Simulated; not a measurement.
# F12K4Ir2, PBE: a self-consistent calculation at fixed positions

Program: an electronic-structure code (development build), plane waves with its own PAW datasets. The cell is a slab in vacuum. It was generated, and needn't be a real material.

## Input

Lengths are in Å, energies in eV and positions fractional. Keys for the starting density, mixing and convergence are left out.

```yaml
crystal:
  lattice:
    - [5.916847, 0.0, 0.0]
    - [-0.009175, -4.752557, 0.0]
    - [0.0, 0.0, 22.183579]
  atoms:
    - { symbol: F, position: [0.67281, 0.210229, 0.212305] }
    - { symbol: F, position: [0.196407, 0.233411, 0.445678] }
    - { symbol: F, position: [0.958563, 0.204359, 0.094649] }
    - { symbol: F, position: [0.453365, 0.200862, 0.319515] }
    - { symbol: F, position: [0.223568, 0.195721, 0.211072] }
    - { symbol: F, position: [0.69994, 0.201152, 0.444415] }
    - { symbol: F, position: [0.712582, 0.791052, 0.051484] }
    - { symbol: F, position: [0.20839, 0.771569, 0.285761] }
    - { symbol: F, position: [0.231336, 0.761438, 0.056213] }
    - { symbol: F, position: [0.70242, 0.774964, 0.283549] }
    - { symbol: F, position: [0.465697, 0.759235, 0.17745] }
    - { symbol: F, position: [0.98042, 0.785944, 0.40583] }
    - { symbol: K, position: [0.973135, 0.687178, 0.173367] }
    - { symbol: K, position: [0.428225, 0.698207, 0.403615] }
    - { symbol: K, position: [0.480118, 0.304007, 0.101317] }
    - { symbol: K, position: [0.968077, 0.305365, 0.326272] }
    - { symbol: Ir, position: [0.974427, 0.014391, 0.01709] }
    - { symbol: Ir, position: [0.444847, 0.001314, 0.251034] }
kpoints:
  mp_grid: { grid: [3, 4, 1], shift: [0.0, 0.0, 0.0] }
magnetization:
  spin_polarized: false
scf:
  occupations: { method: fermi_dirac }
  lower_state_search: "off"
hamiltonian:
  pseudopotentials: { kind: paw }
  xc: pbe
basis:
  ecutwfc: 420
```

## Result

- Free energy: -39716.7824 eV per cell, -2206.4879 eV per atom (its zero depends on the PAW datasets)
- Energy extrapolated to zero smearing: -39716.3820 eV per cell
- Valence electrons: 154
- k-points at the start of the run: 7
- Spin: not polarised

Electrons near each atom are the smooth valence density's integral over a sphere (radii in Å: F 0.96, K 1.40, Ir 1.40). The spheres may overlap, only waves up to 11 Å⁻¹ are summed, and the values aren't ionic charges.

| Atom | Electrons |
|---|---|
| F 1 | 6.75 |
| F 2 | 6.44 |
| F 3 | 6.68 |
| F 4 | 6.78 |
| F 5 | 6.78 |
| F 6 | 6.43 |
| F 7 | 6.64 |
| F 8 | 6.72 |
| F 9 | 6.62 |
| F 10 | 6.68 |
| F 11 | 6.70 |
| F 12 | 6.48 |
| K 13 | 7.79 |
| K 14 | 7.80 |
| K 15 | 7.80 |
| K 16 | 7.79 |
| Ir 17 | 15.69 |
| Ir 18 | 17.00 |

Long-wave Fourier components of the smooth valence density, as the integral over the cell of the density times exp(-iG·r), in electrons:

| h k l | d, Å | Re | Im |
|---|---|---|---|
| 0 0 1 | 22.184 | 16.6 | -101 |
| 0 0 2 | 11.092 | -11.2 | -4.14 |
| 0 0 3 | 7.394 | 13.2 | -15.3 |
| 1 0 0 | 5.917 | -1.26 | -5.53 |
| 1 0 1 | 5.717 | 4.94 | 18.4 |
| 1 0 -1 | 5.717 | 18.8 | -8.92 |
| 0 0 4 | 5.546 | 19.5 | -4.83 |
| 1 0 2 | 5.221 | 31.0 | 7.01 |
| 1 0 -2 | 5.221 | 25.3 | 8.17 |
| 0 1 0 | 4.753 | 32.8 | -0.23 |
| 0 1 1 | 4.647 | 12.8 | -11.0 |
| 0 1 -1 | 4.647 | 12.0 | 25.8 |
| 1 0 3 | 4.620 | 17.7 | -16.9 |
| 1 0 -3 | 4.620 | 9.38 | 20.7 |

This state isn't known to be the ground state.
